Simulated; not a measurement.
# N2Zn2Li2, PBE: a self-consistent calculation at fixed positions

Program: an electronic-structure code (development build), plane waves with its own PAW datasets. The cell is a crystal's, with a point defect. It was generated, and needn't be a real material.

## Input

Lengths are in Å, energies in eV and positions fractional. Keys for the starting density, mixing and convergence are left out.

```yaml
crystal:
  lattice:
    - [-2.514217, 4.864255, 2.416288]
    - [2.570436, -0.018266, 2.509039]
    - [2.545644, 2.444578, 0.006527]
  atoms:
    - { symbol: "N", position: [0.95767, 0.931622, 0.075821] }
    - { symbol: Zn, position: [0.52524, 0.472397, 0.035728] }
    - { symbol: "N", position: [0.371477, 0.187438, 0.720284] }
    - { symbol: Zn, position: [0.871794, 0.628891, 0.792188] }
    - { symbol: Li, position: [0.151833, 0.374565, 0.214444] }
    - { symbol: Li, position: [0.61108, 0.844928, 0.254496] }
kpoints:
  mp_grid: { grid: [3, 6, 6], shift: [0.0, 0.0, 0.0] }
magnetization:
  spin_polarized: false
scf:
  occupations: { method: fermi_dirac }
  lower_state_search: "off"
hamiltonian:
  pseudopotentials: { kind: paw }
  xc: pbe
basis:
  ecutwfc: 420
```

## Result

- Free energy: -7811.3864 eV per cell, -1301.8977 eV per atom (its zero depends on the PAW datasets)
- Energy extrapolated to zero smearing: -7811.3687 eV per cell
- Valence electrons: 40
- k-points at the start of the run: 56
- Spin: not polarised

Electrons near each atom are the smooth valence density's integral over a sphere (radii in Å: N 1.02, Zn 1.40, Li 1.40). The spheres may overlap, only waves up to 11 Å⁻¹ are summed, and the values aren't ionic charges.

| Atom | Electrons |
|---|---|
| N 1 | 4.70 |
| Zn 2 | 12.11 |
| N 3 | 4.60 |
| Zn 4 | 12.09 |
| Li 5 | 3.20 |
| Li 6 | 4.10 |

Long-wave Fourier components of the smooth valence density, as the integral over the cell of the density times exp(-iG·r), in electrons:

| h k l | d, Å | Re | Im |
|---|---|---|---|
| 1 0 0 | 5.674 | -2.40 | 6.89 |
| 0 1 1 | 3.063 | -9.63 | -1.97 |
| 0 1 0 | 3.026 | -10.0 | 3.21 |
| 1 0 1 | 2.970 | -5.91 | 7.76 |
| 1 -1 0 | 2.908 | 13.3 | -10.9 |
| 1 1 1 | 2.879 | 7.95 | -8.60 |
| 0 0 1 | 2.871 | 12.9 | 4.19 |
| 2 0 0 | 2.837 | 9.65 | 6.92 |
| 1 -1 -1 | 2.544 | -2.98 | -2.18 |
| 1 1 0 | 2.482 | -3.70 | 2.66 |
| 2 0 1 | 2.443 | -4.13 | -2.77 |
| 2 -1 0 | 2.298 | -0.42 | -0.55 |
| 1 0 -1 | 2.286 | 0.08 | -0.64 |
| 2 1 1 | 2.254 | -1.57 | -0.71 |

This state isn't known to be the ground state.
